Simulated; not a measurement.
# Mo6Pt2, r2SCAN: a self-consistent calculation at fixed positions

Program: an electronic-structure code (development build), plane waves with its own PAW datasets. The cell is strained, with displaced atoms. It was generated, and needn't be a real material.

## Input

Lengths are in Å, energies in eV and positions fractional. Keys for the starting density, mixing and convergence are left out.

```yaml
crystal:
  lattice:
    - [5.018347, 0.119322, 0.054553]
    - [0.119322, 5.051896, -0.086717]
    - [0.054553, -0.086717, 4.953547]
  atoms:
    - { symbol: Mo, position: [0.216077, 0.949431, 0.527739] }
    - { symbol: Mo, position: [0.497148, 0.758056, 0.988344] }
    - { symbol: Mo, position: [0.760669, 0.016897, 0.48564] }
    - { symbol: Mo, position: [0.48651, 0.246309, 0.993564] }
    - { symbol: Mo, position: [0.012301, 0.50191, 0.768307] }
    - { symbol: Mo, position: [0.99525, 0.508673, 0.240407] }
    - { symbol: Pt, position: [0.989416, 0.016648, 0.008044] }
    - { symbol: Pt, position: [0.486667, 0.522674, 0.52331] }
kpoints:
  mp_grid: { grid: [4, 4, 4], shift: [0.5, 0.5, 0.5] }
magnetization:
  spin_polarized: false
scf:
  occupations: { method: fermi_dirac, width: 0.0493 }
  lower_state_search: "off"
hamiltonian:
  pseudopotentials: { kind: paw }
  xc: r2scan
basis:
  ecutwfc: 500
```

## Result

- Free energy: -54878.7307 eV per cell, -6859.8413 eV per atom (its zero depends on the PAW datasets)
- Energy extrapolated to zero smearing: -54878.7028 eV per cell
- Valence electrons: 120
- k-points at the start of the run: 32
- Spin: not polarised

Electrons near each atom are the smooth valence density's integral over a sphere (radii in Å: Mo 1.40, Pt 1.40). The spheres may overlap, only waves up to 11 Å⁻¹ are summed, and the values aren't ionic charges.

| Atom | Electrons |
|---|---|
| Mo 1 | 13.02 |
| Mo 2 | 12.85 |
| Mo 3 | 12.87 |
| Mo 4 | 12.79 |
| Mo 5 | 12.95 |
| Mo 6 | 12.88 |
| Pt 7 | 17.39 |
| Pt 8 | 17.35 |

Long-wave Fourier components of the smooth valence density, as its integral over the cell times exp(-iG·r), in electrons:

| h k l | d, Å | Re | Im |
|---|---|---|---|
| 0 1 0 | 5.045 | 0.28 | 3.60 |
| 1 0 0 | 5.013 | 3.14 | -1.70 |
| 0 0 1 | 4.950 | 2.26 | 3.55 |
| 1 1 0 | 3.645 | 11.9 | 0.92 |
| 0 1 -1 | 3.598 | 7.08 | -3.23 |
| 1 0 1 | 3.564 | 9.33 | -2.68 |
| 1 0 -1 | 3.482 | 2.24 | 3.79 |
| 1 -1 0 | 3.474 | 5.04 | 4.71 |
| 0 1 1 | 3.473 | 5.39 | -6.44 |
| 1 1 -1 | 2.947 | -9.12 | -2.33 |
| 1 1 1 | 2.923 | -5.79 | 0.84 |
| 1 -1 1 | 2.899 | 0.16 | 0.21 |
| 1 -1 -1 | 2.791 | -0.53 | -1.45 |
| 0 2 0 | 2.523 | 28.7 | -2.49 |

This state isn't known to be the ground state.
